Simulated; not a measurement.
# Nb4Pt4Si4, a composed functional: a self-consistent calculation at fixed positions

Program: an electronic-structure code (development build), plane waves with its own PAW datasets. The cell matches entry 1522281 of the Crystallography Open Database, at 0.980 times its volume per atom.

## Input

Lengths are in Å, energies in eV and positions fractional. Keys for the starting density, mixing and convergence are left out.

```yaml
crystal:
  lattice:
    - [6.36795892, 0.0, 0.0]
    - [0.0, 3.79137408, 0.0]
    - [0.0, 0.0, 7.30661454]
  atoms:
    - { symbol: Nb, position: [0.0264, 0.25, 0.1687] }
    - { symbol: Nb, position: [0.4736, 0.75, 0.6687] }
    - { symbol: Nb, position: [0.5264, 0.25, 0.3313] }
    - { symbol: Nb, position: [0.9736, 0.75, 0.8313] }
    - { symbol: Pt, position: [0.1506, 0.25, 0.5637] }
    - { symbol: Pt, position: [0.3494, 0.75, 0.0637] }
    - { symbol: Pt, position: [0.6506, 0.25, 0.9363] }
    - { symbol: Pt, position: [0.8494, 0.75, 0.4363] }
    - { symbol: Si, position: [0.7706, 0.25, 0.6308] }
    - { symbol: Si, position: [0.7294, 0.75, 0.1308] }
    - { symbol: Si, position: [0.2706, 0.25, 0.8692] }
    - { symbol: Si, position: [0.2294, 0.75, 0.3692] }
kpoints:
  mp_grid: { grid: [3, 5, 3], shift: [0.5, 0.5, 0.5] }
magnetization:
  spin_polarized: false
scf:
  occupations: { method: gaussian, width: 0.0466 }
  lower_state_search: "off"
hamiltonian:
  pseudopotentials: { kind: paw }
  xc: { exchange: { slater: 0.71, b88: 0.29 }, correlation: pbesol }
basis:
  ecutwfc: 420
```

## Result

- Free energy: -69418.0165 eV per cell, -5784.8347 eV per atom (its zero depends on the PAW datasets)
- Energy extrapolated to zero smearing: -69418.0108 eV per cell
- Valence electrons: 140
- k-points at the start of the run: 12
- Spin: not polarised

Electrons near each atom are the smooth valence density's integral over a sphere (radii in Å: Nb 1.40, Pt 1.40, Si 1.40). The spheres may overlap, only waves up to 11 Å⁻¹ are summed, and the values aren't ionic charges.

| Atom | Electrons |
|---|---|
| Nb 1 | 11.41 |
| Nb 2 | 11.41 |
| Nb 3 | 11.41 |
| Nb 4 | 11.41 |
| Pt 5 | 17.44 |
| Pt 6 | 17.44 |
| Pt 7 | 17.44 |
| Pt 8 | 17.44 |
| Si 9 | 4.18 |
| Si 10 | 4.18 |
| Si 11 | 4.18 |
| Si 12 | 4.18 |

Long-wave Fourier components of the smooth valence density, as its integral over the cell times exp(-iG·r), in electrons:

| h k l | d, Å | Re | Im |
|---|---|---|---|
| 1 0 1 | 4.801 | -13.2 | 0.00 |
| 1 0 -1 | 4.801 | -13.2 | 0.00 |
| 0 0 2 | 3.653 | 17.7 | 0.00 |
| 0 1 1 | 3.365 | -3.73 | 0.00 |
| 0 1 -1 | 3.365 | 3.73 | 0.00 |
| 2 0 0 | 3.184 | 7.83 | 0.00 |
| 1 0 2 | 3.169 | -25.6 | 0.00 |
| 1 0 -2 | 3.169 | 25.6 | 0.00 |
| 1 1 1 | 2.975 | 27.1 | 0.00 |
| 1 1 -1 | 2.975 | 27.1 | 0.00 |
| 1 -1 1 | 2.975 | -27.1 | 0.00 |
| 1 -1 -1 | 2.975 | -27.1 | 0.00 |
| 2 0 1 | 2.919 | 7.45 | 0.00 |
| 2 0 -1 | 2.919 | -7.45 | 0.00 |

This state isn't known to be the ground state.
